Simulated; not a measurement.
# Cr8As6, a composed functional: a self-consistent calculation at fixed positions

Program: an electronic-structure code (development build), plane waves with its own PAW datasets. The cell is a crystal's, with a point defect. It was generated, and needn't be a real material.

## Input

Lengths are in Å, energies in eV and positions fractional. Keys for the starting density, mixing and convergence are left out.

```yaml
crystal:
  lattice:
    - [-0.092379, 3.491649, -0.158012]
    - [6.832566, -1.917543, -0.166065]
    - [2.362968, 0.354388, -9.133629]
  atoms:
    - { symbol: Cr, position: [0.737372, 0.338475, 0.549602] }
    - { symbol: As, position: [0.791758, 0.652742, 0.66233] }
    - { symbol: Cr, position: [0.465284, 0.872327, 0.711774] }
    - { symbol: As, position: [0.387261, 0.738508, 0.971786] }
    - { symbol: Cr, position: [0.95793, 0.000749, 0.490948] }
    - { symbol: Cr, position: [0.545174, 0.137816, 0.307235] }
    - { symbol: As, position: [0.664733, 0.282503, 0.008829] }
    - { symbol: Cr, position: [0.371106, 0.740134, 0.466362] }
    - { symbol: As, position: [0.905711, 0.879443, 0.286318] }
    - { symbol: As, position: [0.246087, 0.396665, 0.327588] }
    - { symbol: Cr, position: [0.033461, 0.065368, 0.735584] }
    - { symbol: Cr, position: [0.914605, 0.982781, 0.009721] }
    - { symbol: As, position: [0.184459, 0.460751, 0.827717] }
    - { symbol: Cr, position: [0.801118, 0.584793, 0.141126] }
kpoints:
  mp_grid: { grid: [6, 3, 2], shift: [0.5, 0.5, 0.0] }
magnetization:
  spin_polarized: false
scf:
  occupations: { method: fermi_dirac }
  lower_state_search: "off"
hamiltonian:
  pseudopotentials: { kind: paw }
  xc:
    exchange: { pbe: { weight: 1.0, kappa: 1.219, mu: 0.1047 } }
    correlation: pbe
basis:
  ecutwfc: 420
```

## Result

- Free energy: -55491.5603 eV per cell, -3963.6829 eV per atom (its zero depends on the PAW datasets)
- Energy extrapolated to zero smearing: -55491.2268 eV per cell
- Valence electrons: 202
- k-points at the start of the run: 18
- Spin: not polarised

Electrons near each atom are the smooth valence density's integral over a sphere (radii in Å: Cr 1.40, As 1.40). The spheres may overlap, only waves up to 11 Å⁻¹ are summed, and the values aren't ionic charges.

| Atom | Electrons |
|---|---|
| Cr 1 | 13.10 |
| As 2 | 14.69 |
| Cr 3 | 14.26 |
| As 4 | 14.57 |
| Cr 5 | 14.06 |
| Cr 6 | 13.68 |
| As 7 | 14.27 |
| Cr 8 | 13.80 |
| As 9 | 14.56 |
| As 10 | 14.32 |
| Cr 11 | 13.72 |
| Cr 12 | 13.53 |
| As 13 | 14.39 |
| Cr 14 | 13.59 |

Long-wave Fourier components of the smooth valence density, as its integral over the cell times exp(-iG·r), in electrons:

| h k l | d, Å | Re | Im |
|---|---|---|---|
| 0 0 1 | 9.013 | -8.77 | 3.10 |
| 0 1 0 | 6.495 | 10.1 | 13.2 |
| 0 1 1 | 6.185 | -18.4 | -1.18 |
| 0 1 -1 | 4.668 | 0.61 | 0.14 |
| 0 0 2 | 4.507 | 3.64 | 4.47 |
| 0 1 2 | 4.335 | 12.5 | 4.02 |
| 1 -1 0 | 3.423 | 6.85 | 11.4 |
| 0 2 1 | 3.383 | 4.09 | -1.20 |
| 1 0 0 | 3.298 | 6.58 | 16.6 |
| 0 1 -2 | 3.285 | -10.8 | -4.22 |
| 1 0 1 | 3.272 | 6.13 | 4.86 |
| 0 2 0 | 3.248 | 3.91 | 12.5 |
| 1 -1 1 | 3.216 | -18.9 | -5.45 |
| 1 -1 -1 | 3.184 | 9.64 | 7.35 |

This state isn't known to be the ground state.
